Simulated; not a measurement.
# NiC, PBE: a self-consistent calculation at fixed positions

Program: an electronic-structure code (development build), plane waves with its own PAW datasets. The cell is a known structure type with other elements put in, then strained and with its atoms displaced. It was generated, and needn't be a real material.

## Input

Lengths are in Å, energies in eV and positions fractional. Keys for the starting density, mixing and convergence are left out.

```yaml
crystal:
  lattice:
    - [1.341753, 2.282883, -0.049148]
    - [-1.253836, 2.232124, -0.008852]
    - [-0.039333, -0.032686, 2.578436]
  atoms:
    - { symbol: Ni, position: [0.051004, 0.977387, 0.025036] }
    - { symbol: C, position: [0.69723, 0.672907, 0.511481] }
kpoints:
  mp_grid: { grid: [8, 8, 7], shift: [0.5, 0.0, 0.0] }
magnetization:
  spin_polarized: false
scf:
  occupations: { method: fermi_dirac }
  lower_state_search: "off"
hamiltonian:
  pseudopotentials: { kind: paw }
  xc: pbe
basis:
  ecutwfc: 420
```

## Result

- Free energy: -6088.4387 eV per cell, -3044.2194 eV per atom (its zero depends on the PAW datasets)
- Energy extrapolated to zero smearing: -6088.4288 eV per cell
- Valence electrons: 22
- k-points at the start of the run: 224
- Spin: not polarised

Electrons near each atom are the smooth valence density's integral over a sphere (radii in Å: Ni 1.38, C 1.06). The spheres may overlap, only waves up to 11 Å⁻¹ are summed, and the values aren't ionic charges.

| Atom | Electrons |
|---|---|
| Ni 1 | 19.07 |
| C 2 | 3.90 |

Long-wave Fourier components of the smooth valence density, as its integral over the cell times exp(-iG·r), in electrons:

| h k l | d, Å | Re | Im |
|---|---|---|---|
| 0 0 1 | 2.577 | 10.5 | -1.84 |
| 1 0 0 | 2.287 | 10.5 | -2.17 |
| 1 1 0 | 2.256 | 10.2 | -3.14 |
| 0 1 0 | 2.212 | 10.5 | 2.91 |
| 1 0 -1 | 1.744 | 9.39 | -2.22 |
| 1 1 -1 | 1.718 | 9.53 | 0.40 |
| 0 1 1 | 1.690 | 9.18 | -0.80 |
| 1 0 1 | 1.678 | 8.02 | -4.71 |
| 1 1 1 | 1.677 | 8.83 | -2.45 |
| 0 1 -1 | 1.667 | 8.73 | 2.01 |
| 2 1 0 | 1.323 | 5.96 | -3.22 |
| 1 -1 0 | 1.297 | 5.89 | -2.85 |
| 0 0 2 | 1.288 | 6.19 | -1.98 |
| 1 2 0 | 1.280 | 6.41 | -0.29 |

This state isn't known to be the ground state.
